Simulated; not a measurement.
# Sc3Ag3Sn3, a composed functional: a self-consistent calculation at fixed positions

Program: an electronic-structure code (development build), plane waves with its own PAW datasets. The cell is strained, with displaced atoms. It was generated, and needn't be a real material.

## Input

Lengths are in Å, energies in eV and positions fractional. Keys for the starting density, mixing and convergence are left out.

```yaml
crystal:
  lattice:
    - [3.549616, 6.147421, -0.005418]
    - [-3.534335, 6.138598, 0.007827]
    - [-0.008115, 0.000852, 4.339289]
  atoms:
    - { symbol: Sc, position: [0.562638, 0.448451, 0.492764] }
    - { symbol: Sc, position: [0.440545, 0.010812, 0.504348] }
    - { symbol: Sc, position: [0.991226, 0.572165, 0.49565] }
    - { symbol: Ag, position: [0.243697, 0.747747, 0.994618] }
    - { symbol: Ag, position: [0.766516, 0.006915, 0.015558] }
    - { symbol: Ag, position: [0.011629, 0.232031, 0.988992] }
    - { symbol: Sn, position: [0.680148, 0.655857, 0.978426] }
    - { symbol: Sn, position: [0.332279, 0.33469, 0.985874] }
    - { symbol: Sn, position: [0.005282, 0.992381, 0.506211] }
kpoints:
  mp_grid: { grid: [3, 3, 4], shift: [0.0, 0.0, 0.5] }
magnetization:
  spin_polarized: false
scf:
  occupations: { method: gaussian, width: 0.1591 }
  lower_state_search: "off"
hamiltonian:
  pseudopotentials: { kind: paw }
  xc: { exchange: b88, correlation: lyp }
basis:
  ecutwfc: 420
```

## Result

- Free energy: -47367.2537 eV per cell, -5263.0282 eV per atom (its zero depends on the PAW datasets)
- Energy extrapolated to zero smearing: -47367.2373 eV per cell
- Valence electrons: 132
- k-points at the start of the run: 18
- Spin: not polarised

Electrons near each atom are the smooth valence density's integral over a sphere (radii in Å: Sc 1.40, Ag 1.40, Sn 1.40). The spheres may overlap, only waves up to 11 Å⁻¹ are summed, and the values aren't ionic charges.

| Atom | Electrons |
|---|---|
| Sc 1 | 9.46 |
| Sc 2 | 9.44 |
| Sc 3 | 9.49 |
| Ag 4 | 18.25 |
| Ag 5 | 18.23 |
| Ag 6 | 18.24 |
| Sn 7 | 12.54 |
| Sn 8 | 12.56 |
| Sn 9 | 12.50 |

Long-wave Fourier components of the smooth valence density, as the integral over the cell of the density times exp(-iG·r), in electrons:

| h k l | d, Å | Re | Im |
|---|---|---|---|
| 1 0 0 | 6.144 | 12.4 | -0.60 |
| 1 1 0 | 6.143 | 11.8 | 1.21 |
| 0 1 0 | 6.130 | 9.97 | 0.05 |
| 0 0 1 | 4.339 | 32.4 | 2.50 |
| 1 0 -1 | 3.549 | 2.52 | -1.25 |
| 2 1 0 | 3.549 | 7.70 | -15.6 |
| 0 1 1 | 3.547 | 2.30 | -3.01 |
| 1 1 1 | 3.545 | 6.98 | -0.29 |
| 1 1 -1 | 3.543 | 1.41 | 1.17 |
| 1 -1 0 | 3.542 | 10.0 | 14.2 |
| 1 2 0 | 3.542 | 6.69 | 17.8 |
| 1 0 1 | 3.539 | 5.93 | -0.89 |
| 0 1 -1 | 3.536 | 2.16 | -0.30 |
| 2 0 0 | 3.072 | 1.60 | 0.50 |

This state isn't known to be the ground state.
